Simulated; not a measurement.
# Er2Cl6, PBE: a self-consistent calculation at fixed positions

Program: an electronic-structure code (development build), plane waves with its own PAW datasets. The cell matches entry 6000034 of the Crystallography Open Database, at 0.982 times its volume per atom.

## Input

Lengths are in Å, energies in eV and positions fractional. Keys for the starting density, mixing and convergence are left out.

```yaml
crystal:
  lattice:
    - [3.381066, 5.836662, 0.0]
    - [3.381066, -5.836662, 0.0]
    - [2.235231, 0.0, -5.868545]
  atoms:
    - { symbol: Er, position: [0.1662, 0.8338, 0.0] }
    - { symbol: Er, position: [0.8338, 0.1662, 0.0] }
    - { symbol: Cl, position: [0.2199, 0.2199, 0.7525] }
    - { symbol: Cl, position: [0.7801, 0.7801, 0.2475] }
    - { symbol: Cl, position: [0.4187, 0.0635, 0.2463] }
    - { symbol: Cl, position: [0.9365, 0.5813, 0.7537] }
    - { symbol: Cl, position: [0.5813, 0.9365, 0.7537] }
    - { symbol: Cl, position: [0.0635, 0.4187, 0.2463] }
kpoints:
  mp_grid: { grid: [3, 3, 3], shift: [0.0, 0.0, 0.5] }
magnetization:
  spin_polarized: false
scf:
  occupations: { method: fermi_dirac }
  lower_state_search: "off"
hamiltonian:
  pseudopotentials: { kind: paw }
  xc: pbe
basis:
  ecutwfc: 420
```

## Result

- Free energy: -30664.9488 eV per cell, -3833.1186 eV per atom (its zero depends on the PAW datasets)
- Energy extrapolated to zero smearing: -30664.3262 eV per cell
- Valence electrons: 86
- k-points at the start of the run: 10
- Spin: not polarised

Electrons near each atom are the smooth valence density's integral over a sphere (radii in Å: Er 1.40, Cl 1.28). The spheres may overlap, only waves up to 11 Å⁻¹ are summed, and the values aren't ionic charges.

| Atom | Electrons |
|---|---|
| Er 1 | 19.96 |
| Er 2 | 19.96 |
| Cl 3 | 6.24 |
| Cl 4 | 6.24 |
| Cl 5 | 6.23 |
| Cl 6 | 6.23 |
| Cl 7 | 6.23 |
| Cl 8 | 6.23 |

Long-wave Fourier components of the smooth valence density, as its integral over the cell times exp(-iG·r), in electrons:

| h k l | d, Å | Re | Im |
|---|---|---|---|
| 0 0 1 | 5.869 | 38.9 | 0.00 |
| 1 -1 0 | 5.837 | -21.5 | 0.00 |
| 0 1 0 | 5.557 | 21.6 | 0.00 |
| 1 0 0 | 5.557 | 21.6 | 0.00 |
| 0 1 1 | 4.867 | 19.3 | 0.00 |
| 1 0 1 | 4.867 | 19.3 | 0.00 |
| 1 -1 1 | 4.138 | -17.0 | 0.00 |
| 1 -1 -1 | 4.138 | -17.0 | 0.00 |
| 0 1 -1 | 3.522 | 15.1 | 0.00 |
| 1 0 -1 | 3.522 | 15.1 | 0.00 |
| 1 1 1 | 3.318 | 31.3 | 0.00 |
| 1 -2 0 | 3.313 | -29.9 | 0.00 |
| 2 -1 0 | 3.313 | -29.9 | 0.00 |
| 1 1 0 | 3.160 | 7.94 | 0.00 |

This state isn't known to be the ground state.
